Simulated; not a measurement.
# RbNbO3, PBE: a self-consistent calculation at fixed positions

Program: an electronic-structure code (development build), plane waves with its own PAW datasets. The cell is strained, with displaced atoms. It was generated, and needn't be a real material.

## Input

Lengths are in Å, energies in eV and positions fractional. Keys for the starting density, mixing and convergence are left out.

```yaml
crystal:
  lattice:
    - [-4.072042, 0.006953, -0.024087]
    - [0.022753, -2.970426, 3.013753]
    - [0.012617, 2.955692, 2.999126]
  atoms:
    - { symbol: Rb, position: [0.00504, 0.056181, 0.016694] }
    - { symbol: Nb, position: [0.48094, 0.519952, 0.474916] }
    - { symbol: O, position: [0.008348, 0.558993, 0.550222] }
    - { symbol: O, position: [0.510336, 0.085751, 0.534405] }
    - { symbol: O, position: [0.526325, 0.56302, 0.047781] }
kpoints:
  mp_grid: { grid: [5, 4, 4], shift: [0.5, 0.5, 0.0] }
magnetization:
  spin_polarized: false
scf:
  occupations: { method: fermi_dirac }
  lower_state_search: "off"
hamiltonian:
  pseudopotentials: { kind: paw }
  xc: pbe
basis:
  ecutwfc: 420
```

## Result

- Free energy: -9526.6367 eV per cell, -1905.3273 eV per atom (its zero depends on the PAW datasets)
- Energy extrapolated to zero smearing: -9526.6367 eV per cell
- Valence electrons: 40
- k-points at the start of the run: 40
- Spin: not polarised

Electrons near each atom are the smooth valence density's integral over a sphere (radii in Å: Rb 1.40, Nb 1.40, O 0.95). The spheres may overlap, only waves up to 11 Å⁻¹ are summed, and the values aren't ionic charges.

| Atom | Electrons |
|---|---|
| Rb 1 | 7.54 |
| Nb 2 | 12.02 |
| O 3 | 5.69 |
| O 4 | 5.71 |
| O 5 | 5.73 |

Long-wave Fourier components of the smooth valence density, as the integral over the cell of the density times exp(-iG·r), in electrons:

| h k l | d, Å | Re | Im |
|---|---|---|---|
| 0 1 0 | 4.231 | -8.48 | 0.25 |
| 0 0 1 | 4.210 | -7.97 | -0.82 |
| 1 0 0 | 4.072 | -7.89 | -0.31 |
| 0 1 1 | 3.006 | 7.18 | 1.59 |
| 0 1 -1 | 2.963 | 6.02 | -1.23 |
| 1 -1 0 | 2.950 | 6.30 | 0.41 |
| 1 0 -1 | 2.936 | 6.17 | -1.07 |
| 1 0 1 | 2.918 | 6.34 | 3.66 |
| 1 1 0 | 2.918 | 6.24 | 0.52 |
| 1 -1 -1 | 2.432 | 6.85 | 7.46 |
| 1 1 1 | 2.405 | 5.31 | -10.4 |
| 1 -1 1 | 2.400 | 9.33 | -0.67 |
| 1 1 -1 | 2.392 | 8.62 | -2.78 |
| 0 2 0 | 2.115 | 11.9 | -9.87 |

This state isn't known to be the ground state.
